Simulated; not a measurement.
# Ge8O16, PBE +U: a self-consistent calculation at fixed positions

Program: an electronic-structure code (development build), plane waves with its own PAW datasets. The cell is a crystal's, with a point defect. It was generated, and needn't be a real material.

## Input

Lengths are in Å, energies in eV and positions fractional. Keys for the starting density, mixing and convergence are left out.

```yaml
crystal:
  lattice:
    - [4.35913546, 4.35913546, 0.0]
    - [-4.35913546, 4.35913546, 0.0]
    - [0.0, 0.0, 5.7540588]
  atoms:
    - { symbol: Ge, position: [0.0, 0.010874048, 0.013869959] }
    - { symbol: Ge, position: [0.0, 0.010874048, 0.486130041] }
    - { symbol: Ge, position: [0.5, 0.5, 0.0] }
    - { symbol: Ge, position: [0.5, 0.5, 0.5] }
    - { symbol: Ge, position: [0.5, 0.0, 0.25] }
    - { symbol: Ge, position: [0.5, 0.0, 0.75] }
    - { symbol: Ge, position: [0.0, 0.5, 0.25] }
    - { symbol: Ge, position: [0.0, 0.483093117, 0.75] }
    - { symbol: O, position: [0.304, 0.0, 0.0] }
    - { symbol: O, position: [0.304, 0.0, 0.5] }
    - { symbol: O, position: [0.804, 0.5, 0.0] }
    - { symbol: O, position: [0.804, 0.5, 0.5] }
    - { symbol: O, position: [0.696, 0.0, 0.0] }
    - { symbol: O, position: [0.696, 0.0, 0.5] }
    - { symbol: O, position: [0.196, 0.5, 0.0] }
    - { symbol: O, position: [0.196, 0.5, 0.5] }
    - { symbol: O, position: [0.5, 0.696, 0.25] }
    - { symbol: O, position: [0.5, 0.696, 0.75] }
    - { symbol: O, position: [0.0, 0.196, 0.25] }
    - { symbol: O, position: [0.0, 0.196, 0.75] }
    - { symbol: O, position: [0.5, 0.304, 0.25] }
    - { symbol: O, position: [0.5, 0.304, 0.75] }
    - { symbol: O, position: [0.0, 0.804, 0.25] }
    - { symbol: O, position: [0.0, 0.804, 0.75], spin: 1.0 }
kpoints:
  mp_grid: { grid: [3, 3, 3], shift: [0.0, 0.0, 0.5] }
magnetization:
  spin_polarized: true
scf:
  occupations: { method: fermi_dirac }
hamiltonian:
  pseudopotentials: { kind: paw }
  xc: pbe
  hubbard:
    projectors: all-electron-ortho-atomic
    sites: [{ species: O, l: p, u_eff: 8.97 }]
basis:
  ecutwfc: 420
total_charge: 1
```

## Result

- Free energy: -43392.8880 eV per cell, -1808.0370 eV per atom (its zero depends on the PAW datasets)
- Energy extrapolated to zero smearing: -43392.8880 eV per cell
- Valence electrons: 207
- k-points at the start of the run: 8
- Spin: collinear

Electrons near each atom are the smooth valence density's integral over a sphere (radii in Å: Ge 1.40, O 0.95). The spheres may overlap, only waves up to 11 Å⁻¹ are summed, and the values aren't ionic charges. The spin moments are the program's own, from other spheres that don't overlap.

| Atom | Electrons | Spin moment, μB |
|---|---|---|
| Ge 1 | 14.52 | 0.00 |
| Ge 2 | 14.52 | 0.00 |
| Ge 3 | 14.42 | 0.00 |
| Ge 4 | 14.42 | 0.00 |
| Ge 5 | 14.43 | 0.00 |
| Ge 6 | 14.41 | 0.00 |
| Ge 7 | 14.44 | 0.00 |
| Ge 8 | 14.50 | 0.00 |
| O 9 | 5.94 | 0.01 |
| O 10 | 5.94 | 0.01 |
| O 11 | 5.93 | 0.00 |
| O 12 | 5.93 | 0.00 |
| O 13 | 5.94 | 0.01 |
| O 14 | 5.94 | 0.01 |
| O 15 | 5.93 | 0.00 |
| O 16 | 5.93 | 0.00 |
| O 17 | 5.93 | 0.00 |
| O 18 | 5.94 | 0.00 |
| O 19 | 6.04 | 0.00 |
| O 20 | 5.97 | 0.00 |
| O 21 | 5.94 | 0.00 |
| O 22 | 5.94 | 0.00 |
| O 23 | 5.95 | 0.00 |
| O 24 | 5.57 | 0.82 |

Long-wave Fourier components of the smooth valence density, as its integral over the cell times exp(-iG·r), in electrons:

| h k l | d, Å | Re | Im |
|---|---|---|---|
| 0 1 0 | 6.165 | -0.12 | -3.14 |
| 1 0 0 | 6.165 | -0.32 | 0.00 |
| 0 0 1 | 5.754 | 0.00 | -2.34 |
| 1 1 0 | 4.359 | -0.08 | -2.89 |
| 1 -1 0 | 4.359 | -0.08 | 2.89 |
| 0 1 1 | 4.206 | 1.37 | -1.95 |
| 0 1 -1 | 4.206 | -1.37 | 1.95 |
| 1 0 1 | 4.206 | 0.00 | -2.17 |
| 1 0 -1 | 4.206 | 0.00 | 2.17 |
| 1 1 1 | 3.475 | 1.23 | -1.81 |
| 1 1 -1 | 3.475 | -1.23 | 1.81 |
| 1 -1 1 | 3.475 | -1.23 | -1.81 |
| 1 -1 -1 | 3.475 | 1.23 | 1.81 |
| 0 2 0 | 3.082 | 83.9 | -0.81 |

This state isn't known to be the ground state.
